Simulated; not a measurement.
# Fe6B6Tm3, r2SCAN: a self-consistent calculation at fixed positions

Program: an electronic-structure code (development build), plane waves with its own PAW datasets. The cell is a slab in vacuum. It was generated, and needn't be a real material.

## Input

Lengths are in Å, energies in eV and positions fractional. Keys for the starting density, mixing and convergence are left out.

```yaml
crystal:
  lattice:
    - [3.517735, 0.0, 0.0]
    - [1.643617, 4.91666, 0.0]
    - [0.0, 0.0, 25.783647]
  atoms:
    - { symbol: Fe, position: [0.109969, 0.718047, 0.42755681] }
    - { symbol: Fe, position: [0.960306, 0.938184, 0.54822818] }
    - { symbol: Fe, position: [0.801017, 0.212705, 0.67033368] }
    - { symbol: Fe, position: [0.719086, 0.582635, 0.36332562] }
    - { symbol: Fe, position: [0.524357, 0.838674, 0.48242992] }
    - { symbol: Fe, position: [0.357989, 0.083372, 0.61047013] }
    - { symbol: B, position: [0.294943, 0.374322, 0.38008799] }
    - { symbol: B, position: [0.141558, 0.6226, 0.5031724] }
    - { symbol: B, position: [0.943029, 0.895965, 0.6295118] }
    - { symbol: B, position: [0.487026, 0.951979, 0.40836045] }
    - { symbol: B, position: [0.351993, 0.19518, 0.52841789] }
    - { symbol: B, position: [0.195705, 0.438344, 0.65604477] }
    - { symbol: Tm, position: [0.010466, 0.023784, 0.32966632] }
    - { symbol: Tm, position: [0.800501, 0.287358, 0.45640776] }
    - { symbol: Tm, position: [0.670515, 0.519675, 0.57543552] }
kpoints:
  mp_grid: { grid: [5, 4, 1], shift: [0.0, 0.0, 0.0] }
magnetization:
  spin_polarized: false
scf:
  occupations: { method: fermi_dirac }
  lower_state_search: standard
hamiltonian:
  pseudopotentials: { kind: paw }
  xc: r2scan
efield:
  axis: 3
  dipole_correction: true
basis:
  ecutwfc: 500
```

## Result

- Free energy: -66615.3798 eV per cell, -4441.0253 eV per atom (its zero depends on the PAW datasets)
- Energy extrapolated to zero smearing: -66614.7508 eV per cell
- Valence electrons: 183
- k-points at the start of the run: 11
- Spin: not polarised

Electrons near each atom are the smooth valence density's integral over a sphere (radii in Å: Fe 1.40, B 1.15, Tm 1.40). The spheres may overlap, only waves up to 11 Å⁻¹ are summed, and the values aren't ionic charges.

| Atom | Electrons |
|---|---|
| Fe 1 | 16.58 |
| Fe 2 | 16.43 |
| Fe 3 | 15.99 |
| Fe 4 | 16.02 |
| Fe 5 | 16.62 |
| Fe 6 | 16.40 |
| B 7 | 2.86 |
| B 8 | 3.18 |
| B 9 | 3.03 |
| B 10 | 2.96 |
| B 11 | 2.87 |
| B 12 | 2.63 |
| Tm 13 | 20.90 |
| Tm 14 | 21.13 |
| Tm 15 | 21.08 |

Long-wave Fourier components of the smooth valence density, as its integral over the cell times exp(-iG·r), in electrons:

| h k l | d, Å | Re | Im |
|---|---|---|---|
| 0 0 1 | 25.784 | -143 | -6.12 |
| 0 0 2 | 12.892 | 55.7 | 4.99 |
| 0 0 3 | 8.595 | 14.2 | 2.24 |
| 0 0 4 | 6.446 | -29.3 | -6.98 |
| 0 0 5 | 5.157 | 6.93 | 1.94 |
| 0 1 0 | 4.917 | 15.3 | -3.01 |
| 0 1 1 | 4.830 | 10.2 | -4.31 |
| 0 1 -1 | 4.830 | -25.4 | -3.03 |
| 0 1 2 | 4.594 | -26.3 | 10.9 |
| 0 1 -2 | 4.594 | 13.9 | 20.5 |
| 0 0 6 | 4.297 | 9.39 | 11.8 |
| 0 1 3 | 4.268 | 14.3 | -5.93 |
| 0 1 -3 | 4.268 | 3.14 | -30.9 |
| 0 1 4 | 3.909 | 17.9 | -5.26 |

This state isn't known to be the ground state.
